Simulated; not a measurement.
# Ta4I2Be4, HSE06: a self-consistent calculation at fixed positions

Program: an electronic-structure code (development build), plane waves with its own PAW datasets. The cell is a known structure type with other elements put in, then strained and with its atoms displaced. It was generated, and needn't be a real material.

## Input

Lengths are in Å, energies in eV and positions fractional. Keys for the starting density, mixing and convergence are left out.

```yaml
crystal:
  lattice:
    - [3.515191, 0.003424, 0.005568]
    - [-1.75463, 3.063721, 0.003915]
    - [0.024417, 0.033919, 15.412661]
  atoms:
    - { symbol: Ta, position: [0.962107, 0.023249, 0.381826] }
    - { symbol: Ta, position: [0.968478, 0.960767, 0.893804] }
    - { symbol: Ta, position: [0.97765, 0.002595, 0.110713] }
    - { symbol: Ta, position: [0.051388, 0.017889, 0.612156] }
    - { symbol: I, position: [0.682279, 0.282424, 0.251375] }
    - { symbol: I, position: [0.325211, 0.640113, 0.754089] }
    - { symbol: Be, position: [0.67143, 0.329313, 0.499179] }
    - { symbol: Be, position: [0.377225, 0.706342, 0.011636] }
    - { symbol: Be, position: [0.695009, 0.351924, 0.009116] }
    - { symbol: Be, position: [0.301339, 0.677216, 0.489374] }
kpoints:
  mp_grid: { grid: [4, 4, 1], shift: [0, 0, 0] }
magnetization:
  spin_polarized: false
scf:
  occupations: { method: fermi_dirac }
hamiltonian:
  pseudopotentials: { kind: paw }
  xc: hse06
basis:
  ecutwfc: 420
```

## Result

The hybrid ran on the mesh above. Its free energy and density were then corrected to a 6×6×2 mesh, by adding the change that a PBE run showed between the two meshes.

- Free energy: -55134.2144 eV per cell, -5513.4214 eV per atom (its zero depends on the PAW datasets)
- Valence electrons: 94
- k-points at the start of the run: 10
- Spin: not polarised

Electrons near each atom are the smooth valence density's integral over a sphere (radii in Å: Ta 1.40, I 1.40, Be 1.31). The spheres may overlap, only waves up to 11 Å⁻¹ are summed, and the values aren't ionic charges.

| Atom | Electrons |
|---|---|
| Ta 1 | 11.06 |
| Ta 2 | 10.92 |
| Ta 3 | 11.08 |
| Ta 4 | 10.89 |
| I 5 | 15.33 |
| I 6 | 15.24 |
| Be 7 | 2.36 |
| Be 8 | 2.51 |
| Be 9 | 2.49 |
| Be 10 | 2.36 |

Long-wave Fourier components of the smooth valence density, as its integral over the cell times exp(-iG·r), in electrons:

| h k l | d, Å | Re | Im |
|---|---|---|---|
| 0 0 1 | 15.412 | 0.97 | -1.04 |
| 0 0 2 | 7.706 | -16.2 | 0.83 |
| 0 0 3 | 5.138 | 1.48 | 0.18 |
| 0 0 4 | 3.853 | -3.27 | -2.31 |
| 0 0 5 | 3.083 | -0.19 | 1.31 |
| 0 1 0 | 3.065 | 16.3 | -2.26 |
| 1 0 0 | 3.052 | 15.4 | 2.10 |
| 1 -1 0 | 3.047 | 11.6 | 5.20 |
| 0 1 1 | 3.009 | -18.6 | -1.96 |
| 0 1 -1 | 3.004 | 18.9 | 7.62 |
| 1 0 1 | 2.997 | 20.5 | 1.20 |
| 1 0 -1 | 2.991 | -19.8 | 2.92 |
| 1 -1 1 | 2.989 | -10.7 | 4.31 |
| 1 -1 -1 | 2.989 | 12.4 | -3.94 |

This state isn't known to be the ground state.
